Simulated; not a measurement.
# LiP, r2SCAN: a self-consistent calculation at fixed positions

Program: an electronic-structure code (development build), plane waves with its own PAW datasets. The cell is a known structure type with other elements put in, then strained and with its atoms displaced. It was generated, and needn't be a real material.

## Input

Lengths are in Å, energies in eV and positions fractional. Keys for the starting density, mixing and convergence are left out.

```yaml
crystal:
  lattice:
    - [0.022326, 2.182202, 2.189306]
    - [2.16558, 0.033595, 2.178037]
    - [2.167103, 2.172456, 0.032072]
  atoms:
    - { symbol: Li, position: [0.010567, 0.919152, 0.059425] }
    - { symbol: P, position: [0.58462, 0.475107, 0.38312] }
kpoints:
  mp_grid: { grid: [7, 7, 7], shift: [0.0, 0.0, 0.5] }
magnetization:
  spin_polarized: false
scf:
  occupations: { method: fermi_dirac }
  lower_state_search: "off"
hamiltonian:
  pseudopotentials: { kind: paw }
  xc: r2scan
basis:
  ecutwfc: 500
```

## Result

- Free energy: -961.7720 eV per cell, -480.8860 eV per atom (its zero depends on the PAW datasets)
- Energy extrapolated to zero smearing: -961.7565 eV per cell
- Valence electrons: 8
- k-points at the start of the run: 172
- Spin: not polarised

Electrons near each atom are the smooth valence density's integral over a sphere (radii in Å: Li 1.40, P 1.39). The spheres may overlap, only waves up to 11 Å⁻¹ are summed, and the values aren't ionic charges.

| Atom | Electrons |
|---|---|
| Li 1 | 4.76 |
| P 2 | 4.64 |

Long-wave Fourier components of the smooth valence density, as its integral over the cell times exp(-iG·r), in electrons:

| h k l | d, Å | Re | Im |
|---|---|---|---|
| 1 1 1 | 2.529 | 0.71 | -0.28 |
| 1 0 0 | 2.495 | 0.81 | 0.44 |
| 0 0 1 | 2.480 | 0.82 | -1.38 |
| 0 1 0 | 2.477 | 0.47 | 0.68 |
| 1 1 0 | 2.167 | 1.90 | 0.45 |
| 1 0 1 | 2.160 | 1.92 | -0.54 |
| 0 1 1 | 2.155 | 1.85 | 0.62 |
| 2 1 1 | 1.545 | 1.05 | 0.03 |
| 1 2 1 | 1.535 | 0.86 | 0.57 |
| 1 1 2 | 1.534 | 1.09 | -0.49 |
| 1 0 -1 | 1.521 | 1.11 | 0.50 |
| 1 -1 0 | 1.517 | 0.88 | -0.55 |
| 0 1 -1 | 1.515 | 0.65 | 1.01 |
| 2 2 1 | 1.318 | 1.19 | 0.50 |

This state isn't known to be the ground state.
